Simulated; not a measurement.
# La2In2Pd4, PBE: a self-consistent calculation at fixed positions

Program: an electronic-structure code (development build), plane waves with its own PAW datasets. The cell is disordered. It was generated, and needn't be a real material.

## Input

Lengths are in Å, energies in eV and positions fractional. Keys for the starting density, mixing and convergence are left out.

```yaml
crystal:
  lattice:
    - [5.769329, -0.530459, -0.646217]
    - [-0.202147, 5.535232, 0.277069]
    - [0.047628, -0.28758, 5.823997]
  atoms:
    - { symbol: La, position: [0.827064, 0.975191, 0.916368] }
    - { symbol: La, position: [0.142141, 0.896841, 0.434955] }
    - { symbol: In, position: [0.33427, 0.71309, 0.937947] }
    - { symbol: In, position: [0.338338, 0.19096, 0.871085] }
    - { symbol: Pd, position: [0.007047, 0.397664, 0.626446] }
    - { symbol: Pd, position: [0.589011, 0.529204, 0.643299] }
    - { symbol: Pd, position: [0.278186, 0.413885, 0.287214] }
    - { symbol: Pd, position: [0.717917, 0.422315, 0.206995] }
kpoints:
  mp_grid: { grid: [3, 4, 3], shift: [0.5, 0.0, 0.5] }
magnetization:
  spin_polarized: false
scf:
  occupations: { method: fermi_dirac }
  lower_state_search: "off"
hamiltonian:
  pseudopotentials: { kind: paw }
  xc: pbe
basis:
  ecutwfc: 420
```

## Result

- Free energy: -51589.2699 eV per cell, -6448.6587 eV per atom (its zero depends on the PAW datasets)
- Energy extrapolated to zero smearing: -51589.1776 eV per cell
- Valence electrons: 120
- k-points at the start of the run: 19
- Spin: not polarised

Electrons near each atom are the smooth valence density's integral over a sphere (radii in Å: La 1.40, In 1.40, Pd 1.40). The spheres may overlap, only waves up to 11 Å⁻¹ are summed, and the values aren't ionic charges.

| Atom | Electrons |
|---|---|
| La 1 | 8.27 |
| La 2 | 8.26 |
| In 3 | 11.71 |
| In 4 | 11.76 |
| Pd 5 | 17.35 |
| Pd 6 | 17.32 |
| Pd 7 | 17.38 |
| Pd 8 | 17.13 |

Long-wave Fourier components of the smooth valence density, as the integral over the cell of the density times exp(-iG·r), in electrons:

| h k l | d, Å | Re | Im |
|---|---|---|---|
| 0 0 1 | 5.803 | -3.16 | 5.99 |
| 1 0 0 | 5.750 | -6.15 | -10.3 |
| 0 1 0 | 5.497 | -40.1 | -15.7 |
| 1 0 -1 | 4.303 | -10.4 | -1.53 |
| 1 -1 0 | 4.267 | 10.4 | -1.41 |
| 0 1 -1 | 4.016 | 22.5 | -3.44 |
| 0 1 1 | 3.965 | 11.3 | 11.6 |
| 1 0 1 | 3.896 | -12.3 | -1.17 |
| 1 1 0 | 3.733 | 9.30 | -11.8 |
| 1 -1 -1 | 3.547 | 2.80 | 0.01 |
| 1 -1 1 | 3.338 | -8.75 | 0.42 |
| 1 1 -1 | 3.249 | -7.38 | 15.6 |
| 1 1 1 | 3.040 | 14.0 | 0.84 |
| 0 0 2 | 2.901 | -13.4 | -4.61 |

This state isn't known to be the ground state.
